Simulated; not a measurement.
# F6TiRb2K, PBE: a self-consistent calculation at fixed positions

Program: an electronic-structure code (development build), plane waves with its own PAW datasets. The cell is a slab in vacuum. It was generated, and needn't be a real material.

## Input

Lengths are in Å, energies in eV and positions fractional. Keys for the starting density, mixing and convergence are left out.

```yaml
crystal:
  lattice:
    - [6.093986, 0.0, 0.0]
    - [3.065091, 5.203925, 0.0]
    - [0.0, 0.0, 14.93925]
  atoms:
    - { symbol: F, position: [0.260622, 0.808387, 0.033621] }
    - { symbol: F, position: [0.44881, 0.431916, 0.227219] }
    - { symbol: F, position: [0.000225, 0.435556, 0.22478] }
    - { symbol: F, position: [0.817328, 0.827869, 0.039502] }
    - { symbol: F, position: [0.819452, 0.251692, 0.038002] }
    - { symbol: F, position: [0.442801, 0.000593, 0.22477] }
    - { symbol: Ti, position: [0.303197, 0.297225, 0.294787] }
    - { symbol: Rb, position: [0.295901, 0.30451, 0.049147] }
    - { symbol: Rb, position: [0.97274, 0.965853, 0.21304] }
    - { symbol: K, position: [0.632355, 0.631218, 0.128274] }
kpoints:
  mp_grid: { grid: [4, 4, 1], shift: [0.0, 0.5, 0.0] }
magnetization:
  spin_polarized: true
  magnetic_field: -398.0
scf:
  occupations: { method: fermi_dirac }
hamiltonian:
  pseudopotentials: { kind: paw }
  xc: pbe
basis:
  ecutwfc: 420
```

## Result

- Free energy: -15426.6002 eV per cell, -1542.6600 eV per atom (its zero depends on the PAW datasets)
- Energy extrapolated to zero smearing: -15426.4680 eV per cell
- Valence electrons: 81
- k-points at the start of the run: 8
- Spin: collinear
- Total spin moment of the cell: about -2.6 μB

Electrons near each atom are the smooth valence density's integral over a sphere (radii in Å: F 0.96, Ti 1.40, Rb 1.40, K 1.40). The spheres may overlap, only waves up to 11 Å⁻¹ are summed, and the values aren't ionic charges. The spin moments are the program's own, from other spheres that don't overlap.

| Atom | Electrons | Spin moment, μB |
|---|---|---|
| F 1 | 6.57 | -0.26 |
| F 2 | 6.74 | 0.00 |
| F 3 | 6.71 | -0.01 |
| F 4 | 6.57 | -0.26 |
| F 5 | 6.56 | -0.27 |
| F 6 | 6.72 | -0.01 |
| Ti 7 | 11.67 | -0.82 |
| Rb 8 | 7.44 | 0.00 |
| Rb 9 | 7.45 | 0.00 |
| K 10 | 8.02 | -0.01 |

Long-wave Fourier components of the smooth valence density, as the integral over the cell of the density times exp(-iG·r), in electrons:

| h k l | d, Å | Re | Im |
|---|---|---|---|
| 0 0 1 | 14.939 | 36.9 | -53.6 |
| 0 0 2 | 7.470 | -10.7 | -25.6 |
| 1 1 0 | 5.267 | -7.11 | 4.14 |
| 1 0 0 | 5.251 | -4.10 | -7.99 |
| 0 1 0 | 5.204 | -3.44 | -8.67 |
| 0 0 3 | 4.980 | 7.92 | 6.26 |
| 1 1 1 | 4.967 | 8.20 | 6.44 |
| 1 1 -1 | 4.967 | 1.24 | -12.0 |
| 1 0 1 | 4.954 | -7.01 | 10.3 |
| 1 0 -1 | 4.954 | 9.99 | -0.26 |
| 0 1 1 | 4.914 | -8.17 | 9.92 |
| 0 1 -1 | 4.914 | 11.0 | 0.37 |
| 1 1 2 | 4.304 | 4.56 | -7.18 |
| 1 1 -2 | 4.304 | 17.6 | 0.36 |

This state isn't known to be the ground state.
